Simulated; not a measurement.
# EuCd2Ge2, PBE0: a self-consistent calculation at fixed positions

Program: an electronic-structure code (development build), plane waves with its own PAW datasets. The cell is a known structure type with other elements put in, at an estimated volume. It was generated, and needn't be a real material.

## Input

Lengths are in Å, energies in eV and positions fractional. Keys for the starting density, mixing and convergence are left out.

```yaml
crystal:
  lattice:
    - [2.263863, 3.921122, 0.0]
    - [-2.263863, 3.921122, 0.0]
    - [0.0, 0.0, 7.52089]
  atoms:
    - { symbol: Eu, position: [0.0, 0.0, 0.0], spin: 7.0 }
    - { symbol: Cd, position: [0.3333, 0.3334, 0.6308], spin: 0.0 }
    - { symbol: Cd, position: [0.6667, 0.6666, 0.3692], spin: 0.0 }
    - { symbol: Ge, position: [0.3333, 0.3334, 0.2508], spin: 0.0 }
    - { symbol: Ge, position: [0.6667, 0.6666, 0.7492], spin: 0.0 }
kpoints:
  mp_grid: { grid: [3, 3, 1], shift: [0, 0, 0] }
magnetization:
  spin_polarized: true
scf:
  occupations: { method: methfessel_paxton, width: 0.0745 }
hamiltonian:
  pseudopotentials: { kind: paw }
  xc: pbe0
basis:
  ecutwfc: 420
```

## Result

The hybrid ran on the mesh above. Its free energy and density were then corrected to a 5×5×3 mesh, by adding the change that a PBE run showed between the two meshes.

- Free energy: -33874.8399 eV per cell, -6774.9680 eV per atom (its zero depends on the PAW datasets)
- Valence electrons: 85
- k-points at the start of the run: 4
- Spin: collinear
- Total spin moment of the cell: about 8.1 μB

Electrons near each atom are the smooth valence density's integral over a sphere (radii in Å: Eu 1.40, Cd 1.40, Ge 1.40). The spheres may overlap, only waves up to 11 Å⁻¹ are summed, and the values aren't ionic charges. The spin moments are the program's own, from other spheres that don't overlap.

| Atom | Electrons | Spin moment, μB |
|---|---|---|
| Eu 1 | 14.88 | 7.04 |
| Cd 2 | 18.73 | 0.03 |
| Cd 3 | 18.73 | 0.03 |
| Ge 4 | 12.82 | 0.24 |
| Ge 5 | 12.82 | 0.24 |

Long-wave Fourier components of the smooth valence density, as its integral over the cell times exp(-iG·r), in electrons:

| h k l | d, Å | Re | Im |
|---|---|---|---|
| 0 0 1 | 7.521 | -10.3 | 0.00 |
| 0 1 0 | 3.921 | -14.7 | 0.00 |
| 1 0 0 | 3.921 | -14.7 | 0.00 |
| 1 1 0 | 3.921 | -14.7 | 0.00 |
| 0 0 2 | 3.760 | -12.5 | 0.00 |
| 0 1 1 | 3.477 | 21.6 | 0.00 |
| 0 1 -1 | 3.477 | 20.5 | 0.00 |
| 1 0 1 | 3.477 | 21.5 | 0.00 |
| 1 0 -1 | 3.477 | 20.4 | 0.00 |
| 1 1 1 | 3.477 | 20.4 | 0.00 |
| 1 1 -1 | 3.477 | 21.5 | 0.00 |
| 0 1 2 | 2.714 | -2.46 | 0.00 |
| 0 1 -2 | 2.714 | 40.4 | 0.00 |
| 1 0 2 | 2.714 | -2.53 | 0.00 |

This state isn't known to be the ground state.
